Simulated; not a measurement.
# Li4Mn2Ge2F8, a composed functional: a self-consistent calculation at fixed positions

Program: an electronic-structure code (development build), plane waves with its own PAW datasets. The cell is a known structure type with other elements put in, at an estimated volume. It was generated, and needn't be a real material.

## Input

Lengths are in Å, energies in eV and positions fractional. Keys for the starting density, mixing and convergence are left out.

```yaml
crystal:
  lattice:
    - [6.598017, 0.0, 0.0]
    - [0.0, 5.609772, 0.0]
    - [0.0, 0.0, 5.192569]
  atoms:
    - { symbol: Li, position: [0.7503, 0.8312, 0.995] }
    - { symbol: Li, position: [0.7497, 0.1688, 0.495] }
    - { symbol: Li, position: [0.2497, 0.8312, 0.995] }
    - { symbol: Li, position: [0.2503, 0.1688, 0.495] }
    - { symbol: Mn, position: [0.5, 0.33172, 0.9968] }
    - { symbol: Mn, position: [0.0, 0.66828, 0.4968] }
    - { symbol: Ge, position: [0.0, 0.3209, 0.9851] }
    - { symbol: Ge, position: [0.5, 0.6791, 0.4851] }
    - { symbol: F, position: [0.5, 0.6868, 0.1569] }
    - { symbol: F, position: [0.0, 0.3132, 0.6569] }
    - { symbol: F, position: [0.5, 0.3867, 0.5804] }
    - { symbol: F, position: [0.0, 0.6133, 0.0804] }
    - { symbol: F, position: [0.7887, 0.1799, 0.0979] }
    - { symbol: F, position: [0.7113, 0.8201, 0.5979] }
    - { symbol: F, position: [0.2113, 0.1799, 0.0979] }
    - { symbol: F, position: [0.2887, 0.8201, 0.5979] }
kpoints:
  mp_grid: { grid: [3, 3, 4], shift: [0.0, 0.0, 0.0] }
magnetization:
  spin_polarized: false
scf:
  occupations: { method: fermi_dirac, width: 0.0729 }
  lower_state_search: "off"
hamiltonian:
  pseudopotentials: { kind: paw }
  xc: { exchange: rpw86, correlation: none }
basis:
  ecutwfc: 420
```

## Result

- Free energy: -23609.5573 eV per cell, -1475.5973 eV per atom (its zero depends on the PAW datasets)
- Energy extrapolated to zero smearing: -23609.3938 eV per cell
- Valence electrons: 126
- k-points at the start of the run: 12
- Spin: not polarised

Electrons near each atom are the smooth valence density's integral over a sphere (radii in Å: Li 1.40, Mn 1.40, Ge 1.40, F 0.96). The spheres may overlap, only waves up to 11 Å⁻¹ are summed, and the values aren't ionic charges.

| Atom | Electrons |
|---|---|
| Li 1 | 3.02 |
| Li 2 | 3.02 |
| Li 3 | 3.02 |
| Li 4 | 3.02 |
| Mn 5 | 14.34 |
| Mn 6 | 14.34 |
| Ge 7 | 15.67 |
| Ge 8 | 15.67 |
| F 9 | 6.84 |
| F 10 | 6.84 |
| F 11 | 6.83 |
| F 12 | 6.83 |
| F 13 | 6.83 |
| F 14 | 6.83 |
| F 15 | 6.83 |
| F 16 | 6.83 |

Long-wave Fourier components of the smooth valence density, as its integral over the cell times exp(-iG·r), in electrons:

| h k l | d, Å | Re | Im |
|---|---|---|---|
| 0 1 0 | 5.610 | -22.6 | 0.00 |
| 1 1 0 | 4.274 | 0.00 | -7.21 |
| 1 -1 0 | 4.274 | 0.00 | 7.21 |
| 1 0 1 | 4.080 | 6.20 | 2.38 |
| 1 0 -1 | 4.080 | 6.20 | -2.38 |
| 0 1 1 | 3.811 | 2.49 | -37.2 |
| 0 1 -1 | 3.811 | -2.49 | -37.2 |
| 1 1 1 | 3.300 | -0.93 | -1.40 |
| 1 1 -1 | 3.300 | -0.93 | 1.40 |
| 1 -1 1 | 3.300 | -0.93 | -1.40 |
| 1 -1 -1 | 3.300 | -0.93 | 1.40 |
| 2 0 0 | 3.299 | 37.2 | 0.00 |
| 2 1 0 | 2.844 | -41.3 | 0.00 |
| 2 -1 0 | 2.844 | -41.3 | 0.00 |

This state isn't known to be the ground state.
